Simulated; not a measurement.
# CoS4Mo2, PBE: a self-consistent calculation at fixed positions

Program: an electronic-structure code (development build), plane waves with its own PAW datasets. The cell matches entry 2106827 of the Crystallography Open Database, at 0.995 times its volume per atom.

## Input

Lengths are in Å, energies in eV and positions fractional. Keys for the starting density, mixing and convergence are left out.

```yaml
crystal:
  lattice:
    - [0.0, 3.271727, 0.0]
    - [3.688735, -1.635864, 5.153814]
    - [2.846233, 0.0, -5.153814]
  atoms:
    - { symbol: Co, position: [0.0, 0.0, 0.0] }
    - { symbol: S, position: [0.3622, 0.7244, 0.0228] }
    - { symbol: S, position: [0.6378, 0.2756, 0.9772] }
    - { symbol: S, position: [0.1045, 0.209, 0.4411] }
    - { symbol: S, position: [0.8955, 0.791, 0.5589] }
    - { symbol: Mo, position: [0.2569, 0.5138, 0.3095] }
    - { symbol: Mo, position: [0.7431, 0.4862, 0.6905] }
kpoints:
  mp_grid: { grid: [6, 3, 4], shift: [0.5, 0.0, 0.5] }
magnetization:
  spin_polarized: false
scf:
  occupations: { method: fermi_dirac }
  lower_state_search: "off"
hamiltonian:
  pseudopotentials: { kind: paw }
  xc: pbe
basis:
  ecutwfc: 420
```

## Result

- Free energy: -18650.6962 eV per cell, -2664.3852 eV per atom (its zero depends on the PAW datasets)
- Energy extrapolated to zero smearing: -18650.6203 eV per cell
- Valence electrons: 69
- k-points at the start of the run: 36
- Spin: not polarised

Electrons near each atom are the smooth valence density's integral over a sphere (radii in Å: Co 1.39, S 1.32, Mo 1.40). The spheres may overlap, only waves up to 11 Å⁻¹ are summed, and the values aren't ionic charges.

| Atom | Electrons |
|---|---|
| Co 1 | 16.74 |
| S 2 | 5.49 |
| S 3 | 5.49 |
| S 4 | 5.61 |
| S 5 | 5.61 |
| Mo 6 | 12.90 |
| Mo 7 | 12.90 |

Long-wave Fourier components of the smooth valence density, as its integral over the cell times exp(-iG·r), in electrons:

| h k l | d, Å | Re | Im |
|---|---|---|---|
| 0 1 0 | 5.721 | -6.80 | 0.00 |
| 0 0 1 | 5.314 | 7.44 | 0.00 |
| 0 1 -1 | 5.154 | 19.8 | 0.00 |
| 0 1 1 | 3.257 | 17.0 | 0.00 |
| 0 2 -1 | 3.147 | 10.1 | 0.00 |
| 1 -1 0 | 3.146 | 13.0 | 0.00 |
| 1 0 0 | 3.146 | 13.0 | 0.00 |
| 0 1 -2 | 2.942 | 19.7 | 0.00 |
| 0 2 0 | 2.860 | 18.0 | 0.00 |
| 1 0 -1 | 2.859 | 21.1 | 0.00 |
| 1 -1 1 | 2.859 | 21.1 | 0.00 |
| 0 0 2 | 2.657 | 9.01 | 0.00 |
| 0 2 -2 | 2.577 | -5.98 | 0.00 |
| 1 -1 -1 | 2.577 | -6.73 | 0.00 |

This state isn't known to be the ground state.
